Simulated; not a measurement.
# Cm3O3, PBE: a self-consistent calculation at fixed positions

Program: an electronic-structure code (development build), plane waves with its own PAW datasets. The cell is a known structure type with other elements put in, then strained and with its atoms displaced. It was generated, and needn't be a real material.

## Input

Lengths are in Å, energies in eV and positions fractional. Keys for the starting density, mixing and convergence are left out.

```yaml
crystal:
  lattice:
    - [4.705152, 0.069098, 0.058244]
    - [0.069098, 4.837937, -0.023906]
    - [0.058244, -0.023906, 5.036905]
  atoms:
    - { symbol: Cm, position: [0.027443, 0.526631, 0.495407] }
    - { symbol: Cm, position: [0.559904, 0.9321, 0.473234] }
    - { symbol: Cm, position: [0.551655, 0.521596, 0.044047] }
    - { symbol: O, position: [0.51933, 0.059208, 0.988474] }
    - { symbol: O, position: [0.999297, 0.443688, 0.029161] }
    - { symbol: O, position: [0.979116, 0.013035, 0.489944] }
kpoints:
  mp_grid: { grid: [4, 4, 4], shift: [0.5, 0.0, 0.0] }
magnetization:
  spin_polarized: false
scf:
  occupations: { method: fermi_dirac }
  lower_state_search: "off"
hamiltonian:
  pseudopotentials: { kind: paw }
  xc: pbe
basis:
  ecutwfc: 420
```

## Result

- Free energy: -50277.6127 eV per cell, -8379.6021 eV per atom (its zero depends on the PAW datasets)
- Energy extrapolated to zero smearing: -50276.9581 eV per cell
- Valence electrons: 72
- k-points at the start of the run: 32
- Spin: not polarised

Electrons near each atom are the smooth valence density's integral over a sphere (radii in Å: Cm 1.40, O 0.95). The spheres may overlap, only waves up to 11 Å⁻¹ are summed, and the values aren't ionic charges.

| Atom | Electrons |
|---|---|
| Cm 1 | 15.58 |
| Cm 2 | 15.77 |
| Cm 3 | 15.66 |
| O 4 | 5.54 |
| O 5 | 5.60 |
| O 6 | 5.67 |

Long-wave Fourier components of the smooth valence density, as the integral over the cell of the density times exp(-iG·r), in electrons:

| h k l | d, Å | Re | Im |
|---|---|---|---|
| 0 0 1 | 5.036 | -8.85 | -7.58 |
| 0 1 0 | 4.836 | -9.20 | 5.55 |
| 1 0 0 | 4.703 | -6.67 | 8.41 |
| 0 1 -1 | 3.506 | -15.3 | -10.7 |
| 1 0 1 | 3.479 | -13.9 | 3.93 |
| 0 1 1 | 3.470 | -13.0 | -5.54 |
| 1 1 0 | 3.422 | -15.2 | -1.06 |
| 1 0 -1 | 3.396 | -16.8 | -1.57 |
| 1 -1 0 | 3.324 | -11.7 | 7.17 |
| 1 1 1 | 2.844 | 11.7 | -6.39 |
| 1 1 -1 | 2.817 | 14.6 | -5.82 |
| 1 -1 1 | 2.805 | 12.3 | -9.44 |
| 1 -1 -1 | 2.744 | 9.82 | -7.39 |
| 0 0 2 | 2.518 | 33.4 | -1.36 |

This state isn't known to be the ground state. Spin polarisation was switched off, and a magnetic state may lie much lower.
